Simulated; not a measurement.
# P2Ga2, HSE06: a self-consistent calculation at fixed positions

Program: an electronic-structure code (development build), plane waves with its own PAW datasets. The cell is a crystal's, with a point defect. It was generated, and needn't be a real material.

## Input

Lengths are in Å, energies in eV and positions fractional. Keys for the starting density, mixing and convergence are left out.

```yaml
crystal:
  lattice:
    - [-2.702781, 5.386511, 2.724068]
    - [2.694621, 0.005278, 2.705353]
    - [2.70601, 2.697926, -0.006111]
  atoms:
    - { symbol: P, position: [0.997291, 0.986092, 0.007288] }
    - { symbol: Ga, position: [0.501451, 0.500326, 0.99787] }
    - { symbol: Ga, position: [0.12389, 0.377066, 0.2495] }
    - { symbol: P, position: [0.634228, 0.882485, 0.222144] }
kpoints:
  mp_grid: { grid: [2, 3, 4], shift: [0, 0, 0] }
magnetization:
  spin_polarized: false
scf:
  occupations: { method: fermi_dirac }
hamiltonian:
  pseudopotentials: { kind: paw }
  xc: hse06
basis:
  ecutwfc: 420
```

## Result

The hybrid ran on the mesh above. Its free energy and density were then corrected to a 3×6×6 mesh, by adding the change that a PBE run showed between the two meshes.

- Free energy: -9080.4826 eV per cell, -2270.1206 eV per atom (its zero depends on the PAW datasets)
- Valence electrons: 36
- k-points at the start of the run: 14
- Spin: not polarised

Electrons near each atom are the smooth valence density's integral over a sphere (radii in Å: P 1.39, Ga 1.40). The spheres may overlap, only waves up to 11 Å⁻¹ are summed, and the values aren't ionic charges.

| Atom | Electrons |
|---|---|
| P 1 | 4.75 |
| Ga 2 | 12.35 |
| Ga 3 | 12.37 |
| P 4 | 4.74 |

Long-wave Fourier components of the smooth valence density, as its integral over the cell times exp(-iG·r), in electrons:

| h k l | d, Å | Re | Im |
|---|---|---|---|
| 1 0 0 | 6.251 | -2.07 | -5.13 |
| 0 1 0 | 3.262 | -12.7 | -5.04 |
| 0 1 1 | 3.257 | -12.4 | 5.49 |
| 1 0 1 | 3.255 | -12.8 | -5.27 |
| 0 0 1 | 3.129 | 11.6 | -11.2 |
| 2 0 0 | 3.126 | 11.2 | -11.4 |
| 1 1 1 | 3.119 | 11.1 | 11.4 |
| 1 -1 0 | 3.111 | 11.1 | 11.0 |
| 1 1 0 | 2.713 | 0.00 | 0.28 |
| 1 -1 -1 | 2.702 | 0.01 | -0.06 |
| 2 0 1 | 2.694 | 0.01 | -0.25 |
| 1 0 -1 | 2.491 | -2.20 | 5.35 |
| 2 1 1 | 2.481 | -2.02 | 5.02 |
| 2 -1 0 | 2.471 | -2.22 | 5.15 |

This state isn't known to be the ground state.
